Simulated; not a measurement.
# Te2O4, a composed functional: a self-consistent calculation at fixed positions

Program: an electronic-structure code (development build), plane waves with its own PAW datasets. The cell is a known structure type with other elements put in, at an estimated volume. It was generated, and needn't be a real material.

## Input

Lengths are in Å, energies in eV and positions fractional. Keys for the starting density, mixing and convergence are left out.

```yaml
crystal:
  lattice:
    - [5.490943, 0.0, 0.0]
    - [0.0, 5.490943, 0.0]
    - [0.0, 0.0, 3.538125]
  atoms:
    - { symbol: Te, position: [0.0, 0.0, 0.0] }
    - { symbol: Te, position: [0.5, 0.5, 0.5] }
    - { symbol: O, position: [0.2821, 0.2821, 0.0] }
    - { symbol: O, position: [0.2179, 0.7821, 0.5] }
    - { symbol: O, position: [0.7179, 0.7179, 0.0] }
    - { symbol: O, position: [0.7821, 0.2179, 0.5] }
kpoints:
  mp_grid: { grid: [4, 4, 5], shift: [0.5, 0.5, 0.5] }
magnetization:
  spin_polarized: false
scf:
  occupations: { method: methfessel_paxton, width: 0.2328 }
  lower_state_search: "off"
hamiltonian:
  pseudopotentials: { kind: paw }
  xc: { exchange: { pbe: 0.89, b88: 0.11 }, correlation: pbe }
basis:
  ecutwfc: 420
```

## Result

- Free energy: -16228.0486 eV per cell, -2704.6748 eV per atom (its zero depends on the PAW datasets)
- Energy extrapolated to zero smearing: -16228.0503 eV per cell
- Valence electrons: 56
- k-points at the start of the run: 9
- Spin: not polarised

Electrons near each atom are the smooth valence density's integral over a sphere (radii in Å: Te 1.40, O 0.95). The spheres may overlap, only waves up to 11 Å⁻¹ are summed, and the values aren't ionic charges.

| Atom | Electrons |
|---|---|
| Te 1 | 13.63 |
| Te 2 | 13.63 |
| O 3 | 5.49 |
| O 4 | 5.49 |
| O 5 | 5.49 |
| O 6 | 5.49 |

Long-wave Fourier components of the smooth valence density, as the integral over the cell of the density times exp(-iG·r), in electrons:

| h k l | d, Å | Re | Im |
|---|---|---|---|
| 1 1 0 | 3.883 | 22.6 | 0.00 |
| 1 -1 0 | 3.883 | 22.6 | 0.00 |
| 0 1 1 | 2.974 | 14.7 | 0.00 |
| 0 1 -1 | 2.974 | 14.7 | 0.00 |
| 1 0 1 | 2.974 | 14.7 | 0.00 |
| 1 0 -1 | 2.974 | 14.7 | 0.00 |
| 0 2 0 | 2.745 | 1.84 | 0.00 |
| 2 0 0 | 2.745 | 1.84 | 0.00 |
| 1 1 1 | 2.615 | -15.4 | 0.00 |
| 1 1 -1 | 2.615 | -15.4 | 0.00 |
| 1 -1 1 | 2.615 | 15.4 | 0.00 |
| 1 -1 -1 | 2.615 | 15.4 | 0.00 |
| 1 2 0 | 2.456 | 5.84 | 0.00 |
| 1 -2 0 | 2.456 | -5.84 | 0.00 |

This state isn't known to be the ground state.
